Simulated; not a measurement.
# Ca2Mg4Bi4, a composed functional: a self-consistent calculation at fixed positions

Program: an electronic-structure code (development build), plane waves with its own PAW datasets. The cell is strained, with displaced atoms. It was generated, and needn't be a real material.

## Input

Lengths are in Å, energies in eV and positions fractional. Keys for the starting density, mixing and convergence are left out.

```yaml
crystal:
  lattice:
    - [6.986935, 4.01661, -0.053527]
    - [-2.336457, 4.029563, -0.006095]
    - [4.623281, -0.040055, 7.664994]
  atoms:
    - { symbol: Ca, position: [0.002036, 0.997162, 0.999471] }
    - { symbol: Ca, position: [0.500074, 0.501811, 0.999649] }
    - { symbol: Mg, position: [0.347424, 0.317498, 0.638063] }
    - { symbol: Mg, position: [0.847673, 0.820013, 0.628933] }
    - { symbol: Mg, position: [0.149054, 0.176462, 0.368739] }
    - { symbol: Mg, position: [0.649945, 0.689108, 0.368972] }
    - { symbol: Bi, position: [0.045681, 0.61389, 0.235814] }
    - { symbol: Bi, position: [0.547713, 0.098679, 0.23598] }
    - { symbol: Bi, position: [0.456644, 0.883182, 0.754096] }
    - { symbol: Bi, position: [0.958879, 0.363462, 0.748267] }
kpoints:
  mp_grid: { grid: [3, 4, 3], shift: [0.5, 0.5, 0.0] }
magnetization:
  spin_polarized: false
scf:
  occupations: { method: fermi_dirac }
  lower_state_search: "off"
hamiltonian:
  pseudopotentials: { kind: paw }
  xc: { exchange: { pbe: 0.85, b88: 0.15 }, correlation: pbe }
basis:
  ecutwfc: 420
```

## Result

- Free energy: -60950.0133 eV per cell, -6095.0013 eV per atom (its zero depends on the PAW datasets)
- Energy extrapolated to zero smearing: -60950.0129 eV per cell
- Valence electrons: 120
- k-points at the start of the run: 18
- Spin: not polarised

Electrons near each atom are the smooth valence density's integral over a sphere (radii in Å: Ca 1.40, Mg 1.40, Bi 1.40). The spheres may overlap, only waves up to 11 Å⁻¹ are summed, and the values aren't ionic charges.

| Atom | Electrons |
|---|---|
| Ca 1 | 8.40 |
| Ca 2 | 8.40 |
| Mg 3 | 8.92 |
| Mg 4 | 8.92 |
| Mg 5 | 8.91 |
| Mg 6 | 8.91 |
| Bi 7 | 13.08 |
| Bi 8 | 13.08 |
| Bi 9 | 13.10 |
| Bi 10 | 13.09 |

Long-wave Fourier components of the smooth valence density, as its integral over the cell times exp(-iG·r), in electrons:

| h k l | d, Å | Re | Im |
|---|---|---|---|
| 0 0 1 | 7.688 | -4.68 | 0.31 |
| 1 0 0 | 7.177 | 0.15 | -0.10 |
| 1 0 1 | 7.099 | -0.06 | -0.77 |
| 0 1 -1 | 4.461 | -2.60 | 0.26 |
| 0 1 0 | 4.455 | 2.36 | 0.30 |
| 1 0 -1 | 4.351 | -1.16 | -0.30 |
| 1 0 2 | 4.299 | 0.70 | -0.12 |
| 1 -1 1 | 4.039 | -22.6 | 0.54 |
| 2 0 1 | 4.029 | -21.9 | -0.56 |
| 1 1 0 | 4.026 | -24.0 | -1.21 |
| 0 0 2 | 3.844 | -29.2 | -3.11 |
| 2 0 0 | 3.588 | 35.1 | -1.25 |
| 1 -1 0 | 3.582 | 8.69 | 2.95 |
| 1 1 -1 | 3.580 | 9.44 | -0.03 |

This state isn't known to be the ground state.
